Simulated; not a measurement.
# AgLi2Pb, r2SCAN: a self-consistent calculation at fixed positions

Program: an electronic-structure code (development build), plane waves with its own PAW datasets. The cell is strained, with displaced atoms. It was generated, and needn't be a real material.

## Input

Lengths are in Å, energies in eV and positions fractional. Keys for the starting density, mixing and convergence are left out.

```yaml
crystal:
  lattice:
    - [-0.046872, 3.310797, 3.379258]
    - [3.362029, -0.05456, 3.386946]
    - [3.304528, 3.260985, 0.00294]
  atoms:
    - { symbol: Ag, position: [0.731718, 0.741113, 0.762011] }
    - { symbol: Li, position: [0.263498, 0.23037, 0.260786] }
    - { symbol: Pb, position: [0.014838, 0.972801, 0.002781] }
    - { symbol: Li, position: [0.523669, 0.457017, 0.504339] }
kpoints:
  mp_grid: { grid: [5, 5, 5], shift: [0.0, 0.5, 0.5] }
magnetization:
  spin_polarized: false
scf:
  occupations: { method: fermi_dirac }
  lower_state_search: "off"
hamiltonian:
  pseudopotentials: { kind: paw }
  xc: r2scan
basis:
  ecutwfc: 500
```

## Result

- Free energy: -19936.2043 eV per cell, -4984.0511 eV per atom (its zero depends on the PAW datasets)
- Energy extrapolated to zero smearing: -19936.1849 eV per cell
- Valence electrons: 39
- k-points at the start of the run: 63
- Spin: not polarised

Electrons near each atom are the smooth valence density's integral over a sphere (radii in Å: Ag 1.40, Li 1.40, Pb 1.40). The spheres may overlap, only waves up to 11 Å⁻¹ are summed, and the values aren't ionic charges.

| Atom | Electrons |
|---|---|
| Ag 1 | 18.10 |
| Li 2 | 2.64 |
| Pb 3 | 12.15 |
| Li 4 | 2.58 |

Long-wave Fourier components of the smooth valence density, as the integral over the cell of the density times exp(-iG·r), in electrons:

| h k l | d, Å | Re | Im |
|---|---|---|---|
| 0 1 0 | 3.915 | 6.76 | 13.7 |
| 1 0 0 | 3.903 | 5.46 | 12.0 |
| 1 1 1 | 3.829 | 8.71 | -12.1 |
| 0 0 1 | 3.825 | 8.21 | 12.4 |
| 1 1 0 | 3.382 | -5.11 | -1.51 |
| 0 1 1 | 3.356 | -5.39 | 1.92 |
| 1 0 1 | 3.312 | -5.30 | -1.49 |
| 1 -1 0 | 2.395 | 18.8 | -1.84 |
| 1 2 1 | 2.386 | 18.7 | 3.55 |
| 1 0 -1 | 2.378 | 18.8 | 1.30 |
| 0 1 -1 | 2.368 | 18.7 | 3.15 |
| 2 1 1 | 2.365 | 18.7 | 1.68 |
| 1 1 2 | 2.321 | 18.5 | 0.38 |
| 1 2 0 | 2.042 | 4.55 | -6.36 |

This state isn't known to be the ground state.
